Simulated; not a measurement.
# BeO3Fe2, CAM-B3LYP: a self-consistent calculation at fixed positions

Program: an electronic-structure code (development build), plane waves with its own PAW datasets. The cell is a known structure type with other elements put in, then strained and with its atoms displaced. It was generated, and needn't be a real material.

## Input

Lengths are in Å, energies in eV and positions fractional. Keys for the starting density, mixing and convergence are left out.

```yaml
crystal:
  lattice:
    - [2.795404, 0.001357, -0.007247]
    - [-1.396527, 2.454215, -0.033002]
    - [-0.018499, -0.107956, 6.98549]
  atoms:
    - { symbol: Be, position: [0.975923, 0.979906, 0.494995] }
    - { symbol: O, position: [0.311731, 0.646391, 0.664743] }
    - { symbol: O, position: [0.668559, 0.367571, 0.321684] }
    - { symbol: O, position: [0.998453, 0.991606, 0.997494] }
    - { symbol: Fe, position: [0.357605, 0.619768, 0.155216] }
    - { symbol: Fe, position: [0.684996, 0.331698, 0.82166] }
kpoints:
  mp_grid: { grid: [5, 5, 2], shift: [0, 0, 0] }
magnetization:
  spin_polarized: false
scf:
  occupations: { method: fermi_dirac }
hamiltonian:
  pseudopotentials: { kind: paw }
  xc: cam_b3lyp
basis:
  ecutwfc: 420
```

## Result

The hybrid ran on the mesh above. Its free energy and density were then corrected to a 7×7×3 mesh, by adding the change that a BLYP run showed between the two meshes.

- Free energy: -10773.7612 eV per cell, -1795.6269 eV per atom (its zero depends on the PAW datasets)
- Valence electrons: 52
- k-points at the start of the run: 26
- Spin: not polarised

Electrons near each atom are the smooth valence density's integral over a sphere (radii in Å: Be 1.31, O 0.95, Fe 1.40). The spheres may overlap, only waves up to 11 Å⁻¹ are summed, and the values aren't ionic charges.

| Atom | Electrons |
|---|---|
| Be 1 | 1.96 |
| O 2 | 5.84 |
| O 3 | 5.84 |
| O 4 | 5.91 |
| Fe 5 | 16.83 |
| Fe 6 | 16.54 |

Long-wave Fourier components of the smooth valence density, as its integral over the cell times exp(-iG·r), in electrons:

| h k l | d, Å | Re | Im |
|---|---|---|---|
| 0 0 1 | 6.983 | 13.6 | 0.86 |
| 0 0 2 | 3.491 | -12.1 | -2.05 |
| 0 1 0 | 2.454 | -13.3 | -1.44 |
| 1 0 0 | 2.430 | -9.59 | 1.23 |
| 1 -1 0 | 2.428 | -5.95 | 1.49 |
| 0 1 -1 | 2.337 | -8.44 | -2.08 |
| 0 0 3 | 2.328 | -8.15 | -3.15 |
| 1 0 -1 | 2.309 | 8.39 | -2.04 |
| 1 -1 1 | 2.301 | 11.0 | -3.31 |
| 0 1 1 | 2.293 | 7.81 | 1.83 |
| 1 -1 -1 | 2.286 | -6.99 | 6.96 |
| 1 0 1 | 2.281 | -8.45 | 2.00 |
| 0 1 -2 | 2.037 | -5.05 | 0.26 |
| 1 0 -2 | 2.013 | 25.5 | -4.91 |

This state isn't known to be the ground state.
